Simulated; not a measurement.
# P2O4H2, HSE06: a self-consistent calculation at fixed positions

Program: an electronic-structure code (development build), plane waves with its own PAW datasets. The cell is a known structure type with other elements put in, then strained and with its atoms displaced. It was generated, and needn't be a real material.

## Input

Lengths are in Å, energies in eV and positions fractional. Keys for the starting density, mixing and convergence are left out.

```yaml
crystal:
  lattice:
    - [1.576291, 2.689646, -0.0358]
    - [-1.545626, 2.671941, -0.055082]
    - [0.059467, -0.161825, 9.551385]
  atoms:
    - { symbol: P, position: [0.015313, 0.993208, 0.004556] }
    - { symbol: P, position: [0.026259, 0.007903, 0.50129] }
    - { symbol: O, position: [0.313517, 0.361086, 0.105855] }
    - { symbol: O, position: [0.657379, 0.661073, 0.599267] }
    - { symbol: O, position: [0.319624, 0.340148, 0.389025] }
    - { symbol: O, position: [0.713351, 0.634788, 0.889233] }
    - { symbol: H, position: [0.325269, 0.321289, 0.246107] }
    - { symbol: H, position: [0.662788, 0.656117, 0.755489] }
kpoints:
  mp_grid: { grid: [5, 5, 1], shift: [0, 0, 0] }
magnetization:
  spin_polarized: false
scf:
  occupations: { method: cold, width: 0.2065 }
hamiltonian:
  pseudopotentials: { kind: paw }
  xc: hse06
basis:
  ecutwfc: 420
```

## Result

The hybrid ran on the mesh above. Its free energy and density were then corrected to a 7×7×2 mesh, by adding the change that a PBE run showed between the two meshes.

- Free energy: -3805.1035 eV per cell, -475.6379 eV per atom (its zero depends on the PAW datasets)
- Valence electrons: 36
- k-points at the start of the run: 13
- Spin: not polarised

Electrons near each atom are the smooth valence density's integral over a sphere (radii in Å: P 1.39, O 0.95, H 0.66). The spheres may overlap, only waves up to 11 Å⁻¹ are summed, and the values aren't ionic charges.

| Atom | Electrons |
|---|---|
| P 1 | 4.56 |
| P 2 | 4.67 |
| O 3 | 5.73 |
| O 4 | 5.71 |
| O 5 | 5.69 |
| O 6 | 5.69 |
| H 7 | 0.57 |
| H 8 | 0.56 |

Long-wave Fourier components of the smooth valence density, as its integral over the cell times exp(-iG·r), in electrons:

| h k l | d, Å | Re | Im |
|---|---|---|---|
| 0 0 1 | 9.547 | -0.15 | -0.29 |
| 0 0 2 | 4.773 | 9.56 | 0.12 |
| 0 0 3 | 3.182 | -0.57 | 0.12 |
| 1 0 0 | 2.711 | -4.63 | -0.32 |
| 0 1 0 | 2.684 | -7.85 | -0.09 |
| 1 1 0 | 2.679 | -6.31 | -0.23 |
| 1 0 -1 | 2.612 | 11.0 | 0.05 |
| 1 0 1 | 2.604 | -8.68 | 0.28 |
| 1 1 -1 | 2.603 | -9.56 | 0.65 |
| 0 1 -1 | 2.603 | 8.02 | -0.18 |
| 0 1 1 | 2.565 | -9.33 | -0.26 |
| 1 1 1 | 2.557 | 8.98 | 0.87 |
| 0 0 4 | 2.387 | -11.0 | -1.52 |
| 1 1 -2 | 2.371 | 0.44 | 0.64 |

This state isn't known to be the ground state.
